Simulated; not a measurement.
# F6AgTi, PBE with spin-orbit coupling: a self-consistent calculation at fixed positions

Program: an electronic-structure code (development build), plane waves with its own PAW datasets. The cell is a crystal's, with a point defect. It was generated, and needn't be a real material.

## Input

Lengths are in Å, energies in eV and positions fractional. Keys for the starting density, mixing and convergence are left out.

```yaml
crystal:
  lattice:
    - [5.242454, 0.010837, -0.012442]
    - [-2.490025, 4.619899, -0.004309]
    - [-0.1457, -3.066437, 4.895687]
  atoms:
    - { symbol: F, position: [0.578648, 0.409039, 0.745319] }
    - { symbol: F, position: [0.445183, 0.614415, 0.275686] }
    - { symbol: Ag, position: [0.550654, 0.064616, 0.536943] }
    - { symbol: F, position: [0.277602, 0.903599, 0.748631] }
    - { symbol: F, position: [0.706382, 0.06682, 0.24055] }
    - { symbol: F, position: [0.852284, 0.120138, 0.702474] }
    - { symbol: F, position: [0.125782, 0.854188, 0.235876] }
    - { symbol: Ti, position: [0.001571, 0.017349, 0.010852], spin: 1, spin_axis: [-0.02521, -0.53066, 0.84721] }
kpoints:
  mp_grid: { grid: [4, 5, 4], shift: [0.0, 0.5, 0.0] }
magnetization:
  noncollinear: true
  spin_orbit: true
scf:
  occupations: { method: fermi_dirac }
hamiltonian:
  pseudopotentials: { kind: paw_fr }
  xc: pbe
basis:
  ecutwfc: 420
```

## Result

- Free energy: -14935.2587 eV per cell, -1866.9073 eV per atom (its zero depends on the PAW datasets)
- Energy extrapolated to zero smearing: -14935.2065 eV per cell
- Valence electrons: 73
- k-points at the start of the run: 80
- Spin: spinor wavefunctions
- Total spin moment of the cell: about (0.0, -0.5, 0.8) μB

Electrons near each atom are the smooth valence density's integral over a sphere (radii in Å: F 0.96, Ag 1.40, Ti 1.40). The spheres may overlap, only waves up to 11 Å⁻¹ are summed, and the values aren't ionic charges. The spin moments are the program's own, under a smooth weight round each atom that overlaps its neighbours', so an atom can show some of a neighbour's spin and they needn't add up to the total.

| Atom | Electrons | Spin moment (x, y, z), μB |
|---|---|---|
| F 1 | 7.03 | 0.00, -0.02, 0.03 |
| F 2 | 6.70 | 0.00, -0.01, 0.02 |
| Ag 3 | 20.72 | 0.00, -0.01, 0.02 |
| F 4 | 6.69 | 0.00, 0.01, -0.01 |
| F 5 | 6.74 | 0.00, 0.00, -0.01 |
| F 6 | 6.93 | 0.00, -0.01, 0.02 |
| F 7 | 6.65 | 0.00, -0.01, 0.02 |
| Ti 8 | 10.39 | -0.02, -0.42, 0.67 |

Long-wave Fourier components of the smooth valence density, as the integral over the cell of the density times exp(-iG·r), in electrons:

| h k l | d, Å | Re | Im |
|---|---|---|---|
| 0 0 1 | 4.888 | -8.23 | 2.69 |
| 0 1 -1 | 4.409 | -16.2 | 3.80 |
| 1 0 0 | 4.391 | -11.5 | 5.82 |
| 1 -1 0 | 4.318 | -10.2 | -0.10 |
| 1 0 -1 | 3.930 | 24.9 | -2.05 |
| 0 1 0 | 3.914 | 30.6 | -4.12 |
| 1 -1 1 | 3.814 | 29.4 | -4.74 |
| 0 1 -2 | 2.871 | 14.2 | 2.89 |
| 1 -1 -1 | 2.861 | 10.8 | 2.79 |
| 1 0 1 | 2.855 | 15.6 | -7.74 |
| 1 1 -1 | 2.693 | 7.40 | -6.79 |
| 1 -2 1 | 2.623 | 5.18 | 2.93 |
| 2 -1 0 | 2.620 | 2.28 | -2.43 |
| 1 0 -2 | 2.490 | -2.18 | 2.05 |

This state isn't known to be the ground state.
